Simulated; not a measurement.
# Si2Sn2, HSE06: a self-consistent calculation at fixed positions

Program: an electronic-structure code (development build), plane waves with its own PAW datasets. The cell is a known structure type with other elements put in, at an estimated volume. It was generated, and needn't be a real material.

## Input

Lengths are in Å, energies in eV and positions fractional. Keys for the starting density, mixing and convergence are left out.

```yaml
crystal:
  lattice:
    - [1.919108, 3.323988, 0.0]
    - [-1.919108, 3.323988, 0.0]
    - [0.0, 0.0, 5.29409]
  atoms:
    - { symbol: Si, position: [0.0, 0.0, 0.0] }
    - { symbol: Si, position: [0.0, 0.0, 0.5] }
    - { symbol: Sn, position: [0.33333, 0.33334, 0.25] }
    - { symbol: Sn, position: [0.66666, 0.66667, 0.75] }
kpoints:
  mp_grid: { grid: [4, 4, 2], shift: [0, 0, 0] }
magnetization:
  spin_polarized: false
scf:
  occupations: { method: gaussian, width: 0.2022 }
hamiltonian:
  pseudopotentials: { kind: paw }
  xc: hse06
basis:
  ecutwfc: 420
```

## Result

The hybrid ran on the mesh above. Its free energy and density were then corrected to a 5×5×4 mesh, by adding the change that a PBE run showed between the two meshes.

- Free energy: -13325.4304 eV per cell, -3331.3576 eV per atom (its zero depends on the PAW datasets)
- Valence electrons: 36
- k-points at the start of the run: 8
- Spin: not polarised

Electrons near each atom are the smooth valence density's integral over a sphere (radii in Å: Si 1.40, Sn 1.40). The spheres may overlap, only waves up to 11 Å⁻¹ are summed, and the values aren't ionic charges.

| Atom | Electrons |
|---|---|
| Si 1 | 3.81 |
| Si 2 | 3.81 |
| Sn 3 | 12.65 |
| Sn 4 | 12.65 |

Long-wave Fourier components of the smooth valence density, as its integral over the cell times exp(-iG·r), in electrons:

| h k l | d, Å | Re | Im |
|---|---|---|---|
| 1 0 0 | 3.324 | -6.02 | 0.00 |
| 0 1 0 | 3.324 | -6.02 | 0.00 |
| 1 1 0 | 3.324 | -6.02 | 0.00 |
| 0 1 1 | 2.815 | -13.4 | 0.00 |
| 0 1 -1 | 2.815 | 13.4 | 0.00 |
| 1 0 1 | 2.815 | -13.4 | 0.00 |
| 1 0 -1 | 2.815 | 13.4 | 0.00 |
| 1 1 1 | 2.815 | 13.4 | 0.00 |
| 1 1 -1 | 2.815 | -13.4 | 0.00 |
| 0 0 2 | 2.647 | -13.1 | 0.00 |
| 0 1 2 | 2.071 | 5.58 | 0.00 |
| 0 1 -2 | 2.071 | 5.58 | 0.00 |
| 1 0 2 | 2.071 | 5.58 | 0.00 |
| 1 0 -2 | 2.071 | 5.58 | 0.00 |

This state isn't known to be the ground state.
